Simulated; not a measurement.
# Sr4Co2O8, a composed functional +U: a self-consistent calculation at fixed positions

Program: an electronic-structure code (development build), plane waves with its own PAW datasets. The cell is a known structure type with other elements put in, at an estimated volume. It was generated, and needn't be a real material.

## Input

Lengths are in Å, energies in eV and positions fractional. Keys for the starting density, mixing and convergence are left out.

```yaml
crystal:
  lattice:
    - [0.0, 3.83653931, 0.0]
    - [7.67307862, 0.0, 0.0]
    - [1.91826965, 1.91826965, -6.31325393]
  atoms:
    - { symbol: Sr, position: [0.3526, 0.1763, 0.2948] }
    - { symbol: Sr, position: [0.3526, 0.6763, 0.2948] }
    - { symbol: Sr, position: [0.6474, 0.3237, 0.7052] }
    - { symbol: Sr, position: [0.6474, 0.8237, 0.7052] }
    - { symbol: Co, position: [0.0, 0.0, 0.0] }
    - { symbol: Co, position: [0.0, 0.5, 0.0] }
    - { symbol: O, position: [0.5, 0.0, 0.0] }
    - { symbol: O, position: [0.5, 0.5, 0.0] }
    - { symbol: O, position: [0.0, 0.25, 0.0] }
    - { symbol: O, position: [0.0, 0.75, 0.0] }
    - { symbol: O, position: [0.1625, 0.08125, 0.675] }
    - { symbol: O, position: [0.1625, 0.58125, 0.675] }
    - { symbol: O, position: [0.8375, 0.41875, 0.325] }
    - { symbol: O, position: [0.8375, 0.91875, 0.325] }
  symmetry: { detect: false, time_reversal: true }
kpoints:
  mp_grid: { grid: [5, 3, 3], shift: [0.5, 0.0, 0.5] }
magnetization:
  spin_polarized: true
scf:
  occupations: { method: fermi_dirac }
  lower_state_search: "off"
hamiltonian:
  pseudopotentials: { kind: paw }
  xc:
    exchange: { pbe: { weight: 1.0, kappa: 0.616, mu: 0.2445 } }
    correlation: { lda: 1.0 }
  hubbard:
    projectors: all-electron-ortho-atomic
    sites: [{ species: Co, l: d, u_eff: 5.43 }]
basis:
  ecutwfc: 420
```

## Result

- Free energy: -29323.4161 eV per cell, -2094.5297 eV per atom (its zero depends on the PAW datasets)
- Energy extrapolated to zero smearing: -29323.2956 eV per cell
- Valence electrons: 122
- k-points at the start of the run: 23
- Spin: collinear
- Total spin moment of the cell: about 2.3 μB

Electrons near each atom are the smooth valence density's integral over a sphere (radii in Å: Sr 1.40, Co 1.39, O 0.95). The spheres may overlap, only waves up to 11 Å⁻¹ are summed, and the values aren't ionic charges. The spin moments are the program's own, from other spheres that don't overlap.

| Atom | Electrons | Spin moment, μB |
|---|---|---|
| Sr 1 | 8.12 | 0.00 |
| Sr 2 | 8.12 | 0.00 |
| Sr 3 | 8.12 | 0.00 |
| Sr 4 | 8.12 | 0.00 |
| Co 5 | 17.29 | 1.88 |
| Co 6 | 17.29 | 1.88 |
| O 7 | 5.69 | -0.19 |
| O 8 | 5.69 | -0.19 |
| O 9 | 5.69 | -0.20 |
| O 10 | 5.69 | -0.20 |
| O 11 | 5.63 | -0.21 |
| O 12 | 5.63 | -0.21 |
| O 13 | 5.63 | -0.21 |
| O 14 | 5.63 | -0.21 |

Long-wave Fourier components of the smooth valence density, as its integral over the cell times exp(-iG·r), in electrons:

| h k l | d, Å | Re | Im |
|---|---|---|---|
| 0 0 1 | 6.313 | 34.6 | 0.00 |
| 0 2 0 | 3.671 | 23.7 | 0.00 |
| 1 0 0 | 3.671 | 23.7 | 0.00 |
| 0 2 1 | 3.671 | 23.7 | 0.00 |
| 1 0 1 | 3.671 | 23.7 | 0.00 |
| 1 -1 0 | 3.400 | 0.02 | 0.00 |
| 1 1 1 | 3.400 | -0.02 | 0.00 |
| 0 0 2 | 3.157 | 16.0 | 0.00 |
| 1 -1 -1 | 2.838 | 0.05 | 0.00 |
| 1 1 2 | 2.838 | -0.05 | 0.00 |
| 0 2 -1 | 2.835 | 22.7 | 0.00 |
| 1 0 -1 | 2.835 | 22.8 | 0.00 |
| 0 2 2 | 2.835 | 22.8 | 0.00 |
| 1 0 2 | 2.835 | 22.8 | 0.00 |

This state isn't known to be the ground state.
